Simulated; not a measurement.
# Pd4Sm4Pb2, a composed functional: a self-consistent calculation at fixed positions

Program: an electronic-structure code (development build), plane waves with its own PAW datasets. The cell is strained, with displaced atoms. It was generated, and needn't be a real material.

## Input

Lengths are in Å, energies in eV and positions fractional. Keys for the starting density, mixing and convergence are left out.

```yaml
crystal:
  lattice:
    - [7.759577, -0.004579, 0.007006]
    - [-0.004579, 7.733272, -0.066536]
    - [0.003372, -0.032024, 3.7314]
  atoms:
    - { symbol: Pd, position: [0.353817, 0.86707, 0.020783] }
    - { symbol: Pd, position: [0.122576, 0.363678, 0.01723] }
    - { symbol: Pd, position: [0.622316, 0.127612, 0.995549] }
    - { symbol: Pd, position: [0.849903, 0.614173, 0.996552] }
    - { symbol: Sm, position: [0.178431, 0.690029, 0.47745] }
    - { symbol: Sm, position: [0.315181, 0.16426, 0.522472] }
    - { symbol: Sm, position: [0.823457, 0.320267, 0.525969] }
    - { symbol: Sm, position: [0.679259, 0.853183, 0.48913] }
    - { symbol: Pb, position: [0.994574, 0.980189, 0.016527] }
    - { symbol: Pb, position: [0.484265, 0.50426, 0.983778] }
kpoints:
  mp_grid: { grid: [3, 3, 5], shift: [0.5, 0.0, 0.0] }
magnetization:
  spin_polarized: false
scf:
  occupations: { method: gaussian, width: 0.2914 }
  lower_state_search: "off"
hamiltonian:
  pseudopotentials: { kind: paw }
  xc:
    exchange: { pbe: { weight: 1.0, kappa: 0.614, mu: 0.127 } }
    correlation: { pbe: { weight: 1.0, beta: 0.0533 } }
basis:
  ecutwfc: 420
```

## Result

- Free energy: -83680.5900 eV per cell, -8368.0590 eV per atom (its zero depends on the PAW datasets)
- Energy extrapolated to zero smearing: -83678.6820 eV per cell
- Valence electrons: 164
- k-points at the start of the run: 23
- Spin: not polarised

Electrons near each atom are the smooth valence density's integral over a sphere (radii in Å: Pd 1.40, Sm 1.40, Pb 1.40). The spheres may overlap, only waves up to 11 Å⁻¹ are summed, and the values aren't ionic charges.

| Atom | Electrons |
|---|---|
| Pd 1 | 17.46 |
| Pd 2 | 17.33 |
| Pd 3 | 17.40 |
| Pd 4 | 17.32 |
| Sm 5 | 13.84 |
| Sm 6 | 13.79 |
| Sm 7 | 13.78 |
| Sm 8 | 13.78 |
| Pb 9 | 12.17 |
| Pb 10 | 12.09 |

Long-wave Fourier components of the smooth valence density, as its integral over the cell times exp(-iG·r), in electrons:

| h k l | d, Å | Re | Im |
|---|---|---|---|
| 1 0 0 | 7.760 | 0.47 | -0.86 |
| 0 1 0 | 7.732 | 3.80 | 0.12 |
| 1 -1 0 | 5.480 | -18.8 | -1.10 |
| 1 1 0 | 5.474 | -14.3 | -1.68 |
| 2 0 0 | 3.880 | -15.7 | 0.99 |
| 0 2 0 | 3.866 | -5.98 | 3.55 |
| 0 0 1 | 3.731 | 30.7 | -1.60 |
| 2 -1 0 | 3.469 | 8.38 | 0.02 |
| 2 1 0 | 3.466 | -11.5 | -7.97 |
| 1 -2 0 | 3.462 | -11.3 | 0.07 |
| 1 2 0 | 3.459 | 6.61 | 11.2 |
| 0 1 -1 | 3.383 | -8.52 | 2.29 |
| 1 0 1 | 3.365 | -4.07 | -2.02 |
| 1 0 -1 | 3.360 | 2.77 | 1.87 |

This state isn't known to be the ground state.
